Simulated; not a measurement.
# YTaK2O6, r2SCAN: a self-consistent calculation at fixed positions

Program: an electronic-structure code (development build), plane waves with its own PAW datasets. The cell is a known structure type with other elements put in, at an estimated volume. It was generated, and needn't be a real material.

## Input

Lengths are in Å, energies in eV and positions fractional. Keys for the starting density, mixing and convergence are left out.

```yaml
crystal:
  lattice:
    - [0.0, 4.21207, 4.21207]
    - [4.21207, 0.0, 4.21207]
    - [4.21207, 4.21207, 0.0]
  atoms:
    - { symbol: "Y", position: [0.0, 0.0, 0.0] }
    - { symbol: Ta, position: [0.5, 0.5, 0.5] }
    - { symbol: K, position: [0.25, 0.25, 0.25] }
    - { symbol: K, position: [0.75, 0.75, 0.75] }
    - { symbol: O, position: [0.74, 0.26, 0.26] }
    - { symbol: O, position: [0.26, 0.74, 0.26] }
    - { symbol: O, position: [0.26, 0.74, 0.74] }
    - { symbol: O, position: [0.74, 0.26, 0.74] }
    - { symbol: O, position: [0.26, 0.26, 0.74] }
    - { symbol: O, position: [0.74, 0.74, 0.26] }
kpoints:
  mp_grid: { grid: [4, 4, 4], shift: [0.0, 0.0, 0.0] }
magnetization:
  spin_polarized: false
scf:
  occupations: { method: fermi_dirac }
  lower_state_search: "off"
hamiltonian:
  pseudopotentials: { kind: paw }
  xc: r2scan
total_charge: 1
basis:
  ecutwfc: 500
```

## Result

- Free energy: -20315.3104 eV per cell, -2031.5310 eV per atom (its zero depends on the PAW datasets)
- Energy extrapolated to zero smearing: -20315.1500 eV per cell
- Valence electrons: 77
- k-points at the start of the run: 8
- Spin: not polarised

Electrons near each atom are the smooth valence density's integral over a sphere (radii in Å: Y 1.40, Ta 1.40, K 1.40, O 0.95). The spheres may overlap, only waves up to 11 Å⁻¹ are summed, and the values aren't ionic charges.

| Atom | Electrons |
|---|---|
| Y 1 | 9.15 |
| Ta 2 | 11.52 |
| K 3 | 7.83 |
| K 4 | 7.83 |
| O 5 | 5.60 |
| O 6 | 5.60 |
| O 7 | 5.60 |
| O 8 | 5.60 |
| O 9 | 5.60 |
| O 10 | 5.60 |

Long-wave Fourier components of the smooth valence density, as its integral over the cell times exp(-iG·r), in electrons:

| h k l | d, Å | Re | Im |
|---|---|---|---|
| 0 1 0 | 4.864 | -3.62 | 0.00 |
| 1 0 0 | 4.864 | -3.62 | 0.00 |
| 1 1 1 | 4.864 | -3.62 | 0.00 |
| 0 0 1 | 4.864 | -3.62 | 0.00 |
| 0 1 1 | 4.212 | 13.4 | 0.00 |
| 1 0 1 | 4.212 | 13.4 | 0.00 |
| 1 1 0 | 4.212 | 13.4 | 0.00 |
| 1 2 1 | 2.978 | 12.8 | 0.00 |
| 1 -1 0 | 2.978 | 12.8 | 0.00 |
| 2 1 1 | 2.978 | 12.8 | 0.00 |
| 0 1 -1 | 2.978 | 12.8 | 0.00 |
| 1 0 -1 | 2.978 | 12.8 | 0.00 |
| 1 1 2 | 2.978 | 12.8 | 0.00 |
| 0 1 2 | 2.540 | -0.38 | 0.00 |

This state isn't known to be the ground state.
